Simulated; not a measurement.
# Cr2Ce2S4O2, PBE: a self-consistent calculation at fixed positions

Program: an electronic-structure code (development build), plane waves with its own PAW datasets. The cell is strained, with displaced atoms. It was generated, and needn't be a real material.

## Input

Lengths are in Å, energies in eV and positions fractional. Keys for the starting density, mixing and convergence are left out.

```yaml
crystal:
  lattice:
    - [-0.000128, -3.9e-05, 3.637185]
    - [0.013665, -7.817999, 8.3e-05]
    - [5.657012, -0.003009, 1.818393]
  atoms:
    - { symbol: Cr, position: [0.541582, 0.503722, 0.981723] }
    - { symbol: Cr, position: [0.983243, 0.004128, 0.98304] }
    - { symbol: Ce, position: [0.285742, 0.799076, 0.462285] }
    - { symbol: Ce, position: [0.760315, 0.198539, 0.573461] }
    - { symbol: S, position: [0.522343, 0.793642, 0.956372] }
    - { symbol: S, position: [0.431081, 0.192844, 0.075823] }
    - { symbol: O, position: [0.839096, 0.950068, 0.32524] }
    - { symbol: O, position: [0.152208, 0.030552, 0.649863] }
    - { symbol: S, position: [0.833259, 0.546292, 0.25563] }
    - { symbol: S, position: [0.175624, 0.487175, 0.690439] }
kpoints:
  mp_grid: { grid: [5, 3, 3], shift: [0.0, 0.5, 0.0] }
magnetization:
  spin_polarized: false
scf:
  occupations: { method: fermi_dirac }
  lower_state_search: "off"
hamiltonian:
  pseudopotentials: { kind: paw }
  xc: pbe
basis:
  ecutwfc: 420
```

## Result

- Free energy: -24660.5279 eV per cell, -2466.0528 eV per atom (its zero depends on the PAW datasets)
- Energy extrapolated to zero smearing: -24660.2353 eV per cell
- Valence electrons: 88
- k-points at the start of the run: 23
- Spin: not polarised

Electrons near each atom are the smooth valence density's integral over a sphere (radii in Å: Cr 1.40, Ce 1.40, S 1.32, O 0.95). The spheres may overlap, only waves up to 11 Å⁻¹ are summed, and the values aren't ionic charges.

| Atom | Electrons |
|---|---|
| Cr 1 | 13.57 |
| Cr 2 | 13.88 |
| Ce 3 | 9.56 |
| Ce 4 | 9.49 |
| S 5 | 5.49 |
| S 6 | 5.44 |
| O 7 | 5.73 |
| O 8 | 5.87 |
| S 9 | 5.43 |
| S 10 | 5.43 |

Long-wave Fourier components of the smooth valence density, as its integral over the cell times exp(-iG·r), in electrons:

| h k l | d, Å | Re | Im |
|---|---|---|---|
| 0 1 0 | 7.818 | 10.3 | 1.95 |
| 0 0 1 | 5.657 | 9.09 | 2.86 |
| 0 1 1 | 4.588 | 0.25 | -0.44 |
| 0 1 -1 | 4.578 | -11.5 | -0.19 |
| 0 2 0 | 3.909 | 20.6 | -2.09 |
| 1 0 0 | 3.463 | 1.67 | 3.04 |
| 1 0 1 | 3.463 | -0.56 | 5.30 |
| 0 2 1 | 3.219 | 19.9 | 0.31 |
| 0 2 -1 | 3.212 | 14.5 | -3.67 |
| 1 -1 0 | 3.167 | 14.3 | 0.10 |
| 1 1 1 | 3.167 | 10.1 | 3.35 |
| 1 1 0 | 3.165 | 24.3 | -3.07 |
| 1 -1 1 | 3.165 | 21.6 | -2.34 |
| 0 0 2 | 2.829 | 19.2 | -0.13 |

This state isn't known to be the ground state.
